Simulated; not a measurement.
# PdAs2Ag2, ωPBEh: a self-consistent calculation at fixed positions

Program: an electronic-structure code (development build), plane waves with its own PAW datasets. The cell is a known structure type with other elements put in, then strained and with its atoms displaced. It was generated, and needn't be a real material.

## Input

Lengths are in Å, energies in eV and positions fractional. Keys for the starting density, mixing and convergence are left out.

```yaml
crystal:
  lattice:
    - [0.070547, 3.288297, -0.037072]
    - [5.159273, 0.106833, 0.004548]
    - [2.609969, 1.758556, -5.483288]
  atoms:
    - { symbol: Pd, position: [0.014282, 0.013693, 0.965483] }
    - { symbol: As, position: [0.31536, 0.812973, 0.309436] }
    - { symbol: As, position: [0.660036, 0.170735, 0.713248] }
    - { symbol: Ag, position: [0.348199, 0.375319, 0.301028] }
    - { symbol: Ag, position: [0.613357, 0.597004, 0.728289] }
kpoints:
  mp_grid: { grid: [4, 3, 2], shift: [0, 0, 0] }
magnetization:
  spin_polarized: false
scf:
  occupations: { method: cold, width: 0.0165 }
hamiltonian:
  pseudopotentials: { kind: paw }
  xc: wpbeh
basis:
  ecutwfc: 420
```

## Result

The hybrid ran on the mesh above. Its free energy and density were then corrected to a 6×4×4 mesh, by adding the change that a PBE run showed between the two meshes.

- Free energy: -31866.7011 eV per cell, -6373.3402 eV per atom (its zero depends on the PAW datasets)
- Valence electrons: 86
- k-points at the start of the run: 14
- Spin: not polarised

Electrons near each atom are the smooth valence density's integral over a sphere (radii in Å: Pd 1.40, As 1.40, Ag 1.40). The spheres may overlap, only waves up to 11 Å⁻¹ are summed, and the values aren't ionic charges.

| Atom | Electrons |
|---|---|
| Pd 1 | 17.93 |
| As 2 | 14.24 |
| As 3 | 14.94 |
| Ag 4 | 18.17 |
| Ag 5 | 18.18 |

Long-wave Fourier components of the smooth valence density, as its integral over the cell times exp(-iG·r), in electrons:

| h k l | d, Å | Re | Im |
|---|---|---|---|
| 0 0 1 | 5.466 | 0.00 | 4.59 |
| 0 1 0 | 4.668 | 1.34 | -2.85 |
| 0 1 1 | 4.659 | 18.7 | 1.65 |
| 1 0 1 | 3.166 | -17.4 | 1.05 |
| 1 0 0 | 3.127 | -14.9 | -3.94 |
| 0 1 -1 | 2.979 | 11.1 | -2.36 |
| 0 1 2 | 2.972 | 18.0 | 3.21 |
| 1 1 1 | 2.825 | 16.0 | 2.11 |
| 0 0 2 | 2.733 | -26.2 | 10.7 |
| 1 -1 0 | 2.719 | 15.2 | 0.26 |
| 0 2 1 | 2.578 | 47.1 | 2.61 |
| 1 1 2 | 2.528 | -1.47 | 2.31 |
| 1 1 0 | 2.492 | 20.9 | -0.22 |
| 1 0 2 | 2.468 | 44.4 | 1.04 |

This state isn't known to be the ground state.
